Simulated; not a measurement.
# O8Si2Na4, r2SCAN: a self-consistent calculation at fixed positions

Program: an electronic-structure code (development build), plane waves with its own PAW datasets. The cell is a known structure type with other elements put in, at an estimated volume, with no exact symmetry. It was generated, and needn't be a real material.

## Input

Lengths are in Å, energies in eV and positions fractional. Keys for the starting density, mixing and convergence are left out.

```yaml
crystal:
  lattice:
    - [-0.01988605, 4.59200099, 4.51124377]
    - [4.53236388, -0.02290206, 4.51425979]
    - [4.50433329, 4.56698642, 0.00512852]
  atoms:
    - { symbol: O, position: [0.260477, 0.261214, 0.265706] }
    - { symbol: O, position: [0.294252, 0.737553, 0.733596] }
    - { symbol: O, position: [0.261031, 0.255935, 0.717851] }
    - { symbol: O, position: [0.730414, 0.289608, 0.740372] }
    - { symbol: O, position: [0.708444, 0.260496, 0.264577] }
    - { symbol: O, position: [0.738146, 0.739727, 0.733731] }
    - { symbol: O, position: [0.264665, 0.716068, 0.261544] }
    - { symbol: O, position: [0.739013, 0.738277, 0.285431] }
    - { symbol: Si, position: [0.376328, 0.371802, 0.372012] }
    - { symbol: Si, position: [0.628955, 0.622754, 0.622685] }
    - { symbol: Na, position: [0.99634, 0.999017, 0.004789] }
    - { symbol: Na, position: [0.498479, 0.00795, 0.995914] }
    - { symbol: Na, position: [0.997982, 0.001284, 0.50108] }
    - { symbol: Na, position: [0.998904, 0.50279, 0.000587] }
kpoints:
  mp_grid: { grid: [4, 4, 4], shift: [0.0, 0.5, 0.5] }
magnetization:
  spin_polarized: false
scf:
  occupations: { method: gaussian, width: 0.0203 }
  lower_state_search: "off"
hamiltonian:
  pseudopotentials: { kind: paw }
  xc: r2scan
basis:
  ecutwfc: 500
```

## Result

- Free energy: -11782.3069 eV per cell, -841.5933 eV per atom (its zero depends on the PAW datasets)
- Energy extrapolated to zero smearing: -11782.3037 eV per cell
- Valence electrons: 92
- k-points at the start of the run: 32
- Spin: not polarised

Electrons near each atom are the smooth valence density's integral over a sphere (radii in Å: O 0.95, Si 1.40, Na 1.40). The spheres may overlap, only waves up to 11 Å⁻¹ are summed, and the values aren't ionic charges.

| Atom | Electrons |
|---|---|
| O 1 | 5.61 |
| O 2 | 5.58 |
| O 3 | 5.56 |
| O 4 | 5.60 |
| O 5 | 5.60 |
| O 6 | 5.59 |
| O 7 | 5.55 |
| O 8 | 5.59 |
| Si 9 | 5.03 |
| Si 10 | 5.21 |
| Na 11 | 8.39 |
| Na 12 | 8.41 |
| Na 13 | 8.39 |
| Na 14 | 8.38 |

Long-wave Fourier components of the smooth valence density, as its integral over the cell times exp(-iG·r), in electrons:

| h k l | d, Å | Re | Im |
|---|---|---|---|
| 0 1 0 | 5.266 | 7.73 | -0.31 |
| 1 0 0 | 5.261 | 6.74 | 0.33 |
| 1 1 1 | 5.231 | -7.05 | 0.33 |
| 0 0 1 | 5.223 | 7.16 | -0.06 |
| 1 0 1 | 4.591 | 0.01 | -0.66 |
| 0 1 1 | 4.528 | -0.01 | -0.38 |
| 1 1 0 | 4.510 | -0.17 | 0.38 |
| 1 -1 0 | 3.241 | 3.06 | -0.68 |
| 2 1 1 | 3.218 | -2.95 | -0.02 |
| 0 1 -1 | 3.216 | 2.64 | -0.35 |
| 1 1 2 | 3.207 | -2.83 | -0.24 |
| 1 2 1 | 3.198 | -2.68 | -0.32 |
| 1 0 -1 | 3.193 | 2.87 | 0.59 |
| 1 -1 1 | 2.768 | -15.1 | -0.72 |

This state isn't known to be the ground state.
